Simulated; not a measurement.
# Os4As4S4, PBE with spin-orbit coupling: a self-consistent calculation at fixed positions

Program: an electronic-structure code (development build), plane waves with its own PAW datasets. The cell is a known structure type with other elements put in, then strained and with its atoms displaced. It was generated, and needn't be a real material.

## Input

Lengths are in Å, energies in eV and positions fractional. Keys for the starting density, mixing and convergence are left out.

```yaml
crystal:
  lattice:
    - [5.926861, 0.048567, 0.006704]
    - [0.048567, 6.103557, 0.073732]
    - [0.006704, 0.073732, 5.993278]
  atoms:
    - { symbol: Os, position: [0.021073, 0.996972, 0.003695] }
    - { symbol: Os, position: [0.511367, 0.005465, 0.48508] }
    - { symbol: Os, position: [0.493168, 0.50472, 0.997691] }
    - { symbol: Os, position: [0.006034, 0.503858, 0.50561] }
    - { symbol: As, position: [0.628604, 0.62439, 0.622992] }
    - { symbol: As, position: [0.891455, 0.390798, 0.11983] }
    - { symbol: As, position: [0.11821, 0.873044, 0.362737] }
    - { symbol: As, position: [0.400203, 0.115252, 0.903746] }
    - { symbol: S, position: [0.384407, 0.393459, 0.40224] }
    - { symbol: S, position: [0.116198, 0.607775, 0.872291] }
    - { symbol: S, position: [0.890707, 0.115871, 0.59279] }
    - { symbol: S, position: [0.614126, 0.903862, 0.094294] }
kpoints:
  mp_grid: { grid: [3, 3, 3], shift: [0.5, 0.0, 0.0] }
magnetization:
  noncollinear: true
  spin_orbit: true
scf:
  occupations: { method: fermi_dirac }
hamiltonian:
  pseudopotentials: { kind: paw_fr }
  xc: pbe
basis:
  ecutwfc: 420
```

## Result

- Free energy: -68688.3630 eV per cell, -5724.0303 eV per atom (its zero depends on the PAW datasets)
- Energy extrapolated to zero smearing: -68688.1566 eV per cell
- Valence electrons: 148
- k-points at the start of the run: 14
- Spin: spinor wavefunctions, with every site's spin moment under 0.01 μB

Electrons near each atom are the smooth valence density's integral over a sphere (radii in Å: Os 1.40, As 1.40, S 1.32). The spheres may overlap, only waves up to 11 Å⁻¹ are summed, and the values aren't ionic charges.

| Atom | Electrons |
|---|---|
| Os 1 | 14.86 |
| Os 2 | 14.74 |
| Os 3 | 14.80 |
| Os 4 | 14.95 |
| As 5 | 14.26 |
| As 6 | 14.16 |
| As 7 | 14.33 |
| As 8 | 14.45 |
| S 9 | 5.40 |
| S 10 | 5.48 |
| S 11 | 5.36 |
| S 12 | 5.54 |

Long-wave Fourier components of the smooth valence density, as the integral over the cell of the density times exp(-iG·r), in electrons:

| h k l | d, Å | Re | Im |
|---|---|---|---|
| 0 1 0 | 6.102 | -0.46 | 1.72 |
| 0 0 1 | 5.992 | 1.91 | -2.61 |
| 1 0 0 | 5.926 | 0.17 | -0.93 |
| 0 1 1 | 4.328 | 1.37 | -18.9 |
| 1 1 0 | 4.286 | -2.50 | -13.2 |
| 0 1 -1 | 4.224 | 2.51 | -11.9 |
| 1 0 1 | 4.218 | -4.25 | -19.6 |
| 1 -1 0 | 4.217 | -2.73 | -16.3 |
| 1 0 -1 | 4.209 | 0.81 | 13.0 |
| 1 1 1 | 3.517 | 18.0 | -12.1 |
| 1 -1 -1 | 3.474 | 19.5 | -13.4 |
| 1 1 -1 | 3.456 | 17.6 | 7.45 |
| 1 -1 1 | 3.424 | 15.2 | 7.61 |
| 0 2 0 | 3.051 | 42.3 | -1.54 |

This state isn't known to be the ground state.
